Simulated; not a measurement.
# PtI6, a composed functional: a self-consistent calculation at fixed positions

Program: an electronic-structure code (development build), plane waves with its own PAW datasets. The system is an isolated atom, molecule or cluster in a periodic box.

## Input

Lengths are in Å, energies in eV and positions fractional. Keys for the starting density, mixing and convergence are left out.

```yaml
crystal:
  lattice:
    - [12.842247, 0.0, 0.0]
    - [0.0, 12.842247, 0.0]
    - [0.0, 0.0, 12.842247]
  atoms:
    - { symbol: Pt, position: [0.5, 0.5, 0.5] }
    - { symbol: I, position: [0.708945638, 0.5, 0.5] }
    - { symbol: I, position: [0.5, 0.708945638, 0.5] }
    - { symbol: I, position: [0.291054362, 0.5, 0.5] }
    - { symbol: I, position: [0.5, 0.291054362, 0.5] }
    - { symbol: I, position: [0.5, 0.5, 0.708945638] }
    - { symbol: I, position: [0.5, 0.5, 0.291054362] }
kpoints:
  mp_grid: { grid: [1, 1, 1], shift: [0.0, 0.0, 0.0] }
magnetization:
  spin_polarized: false
scf:
  occupations: { method: fermi_dirac, width: 0.0191 }
  lower_state_search: "off"
hamiltonian:
  pseudopotentials: { kind: paw }
  xc: { exchange: { rpbe: 0.63, b88: 0.37 }, correlation: lyp }
total_charge: -1
basis:
  ecutwfc: 420
```

## Result

- Free energy: -57672.1561 eV per cell, -8238.8794 eV per atom (its zero depends on the PAW datasets)
- Energy extrapolated to zero smearing: -57672.1303 eV per cell
- Valence electrons: 121
- k-points at the start of the run: 1
- Spin: not polarised

Electrons near each atom are the smooth valence density's integral over a sphere (radii in Å: Pt 1.40, I 1.40). The spheres may overlap, only waves up to 11 Å⁻¹ are summed, and the values aren't ionic charges.

| Atom | Electrons |
|---|---|
| Pt 1 | 16.96 |
| I 2 | 15.05 |
| I 3 | 15.05 |
| I 4 | 15.05 |
| I 5 | 15.05 |
| I 6 | 15.05 |
| I 7 | 15.05 |

Long-wave Fourier components of the smooth valence density, as its integral over the cell times exp(-iG·r), in electrons:

| h k l | d, Å | Re | Im |
|---|---|---|---|
| 0 0 1 | 12.842 | -92.0 | 0.00 |
| 0 1 0 | 12.842 | -92.0 | 0.00 |
| 1 0 0 | 12.842 | -92.0 | 0.00 |
| 0 1 1 | 9.081 | 65.0 | 0.00 |
| 0 1 -1 | 9.081 | 65.0 | 0.00 |
| 1 0 1 | 9.081 | 65.0 | 0.00 |
| 1 0 -1 | 9.081 | 65.0 | 0.00 |
| 1 1 0 | 9.081 | 65.0 | 0.00 |
| 1 -1 0 | 9.081 | 65.0 | 0.00 |
| 1 1 1 | 7.415 | -39.9 | 0.00 |
| 1 1 -1 | 7.415 | -39.9 | 0.00 |
| 1 -1 1 | 7.415 | -39.9 | 0.00 |
| 1 -1 -1 | 7.415 | -39.9 | 0.00 |
| 0 0 2 | 6.421 | 49.3 | 0.00 |

This state isn't known to be the ground state.
